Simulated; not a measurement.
# BaP2Zn2, LDA with spin-orbit coupling: a self-consistent calculation at fixed positions

Program: an electronic-structure code (development build), plane waves with its own PAW datasets. The cell matches entry 7221353 of the Crystallography Open Database, at 1.028 times its volume per atom.

## Input

Lengths are in Å, energies in eV and positions fractional. Keys for the starting density, mixing and convergence are left out.

```yaml
crystal:
  lattice:
    - [0.0, 4.05629, 0.0]
    - [4.05629, 0.0, 0.0]
    - [2.028145, 2.028145, -6.675367]
  atoms:
    - { symbol: Ba, position: [0.0, 0.0, 0.0] }
    - { symbol: P, position: [0.3607, 0.3607, 0.2786] }
    - { symbol: P, position: [0.6393, 0.6393, 0.7214] }
    - { symbol: Zn, position: [0.75, 0.25, 0.5] }
    - { symbol: Zn, position: [0.25, 0.75, 0.5] }
kpoints:
  mp_grid: { grid: [5, 5, 3], shift: [0.5, 0.5, 0.5] }
magnetization:
  noncollinear: true
  spin_orbit: true
scf:
  occupations: { method: fermi_dirac }
hamiltonian:
  pseudopotentials: { kind: paw_fr }
  xc: lda
basis:
  ecutwfc: 420
```

## Result

- Free energy: -13732.0935 eV per cell, -2746.4187 eV per atom (its zero depends on the PAW datasets)
- Energy extrapolated to zero smearing: -13732.0922 eV per cell
- Valence electrons: 44
- k-points at the start of the run: 24
- Spin: spinor wavefunctions, with every site's spin moment under 0.01 μB

Electrons near each atom are the smooth valence density's integral over a sphere (radii in Å: Ba 1.40, P 1.39, Zn 1.40). The spheres may overlap, only waves up to 11 Å⁻¹ are summed, and the values aren't ionic charges.

| Atom | Electrons |
|---|---|
| Ba 1 | 7.31 |
| P 2 | 4.49 |
| P 3 | 4.49 |
| Zn 4 | 11.35 |
| Zn 5 | 11.35 |

Long-wave Fourier components of the smooth valence density, as its integral over the cell times exp(-iG·r), in electrons:

| h k l | d, Å | Re | Im |
|---|---|---|---|
| 0 0 1 | 6.675 | -15.8 | 0.00 |
| 0 1 0 | 3.881 | 1.35 | 0.00 |
| 0 1 1 | 3.881 | 1.35 | 0.00 |
| 1 0 0 | 3.881 | 1.35 | 0.00 |
| 1 0 1 | 3.881 | 1.35 | 0.00 |
| 0 0 2 | 3.338 | 17.6 | 0.00 |
| 0 1 2 | 2.998 | 6.51 | 0.00 |
| 0 1 -1 | 2.998 | 6.51 | 0.00 |
| 1 0 2 | 2.998 | 6.51 | 0.00 |
| 1 0 -1 | 2.998 | 6.51 | 0.00 |
| 1 1 1 | 2.868 | -10.0 | 0.00 |
| 1 -1 0 | 2.868 | -10.0 | 0.00 |
| 1 1 0 | 2.635 | 17.8 | 0.00 |
| 1 1 2 | 2.635 | 17.8 | 0.00 |

This state isn't known to be the ground state.
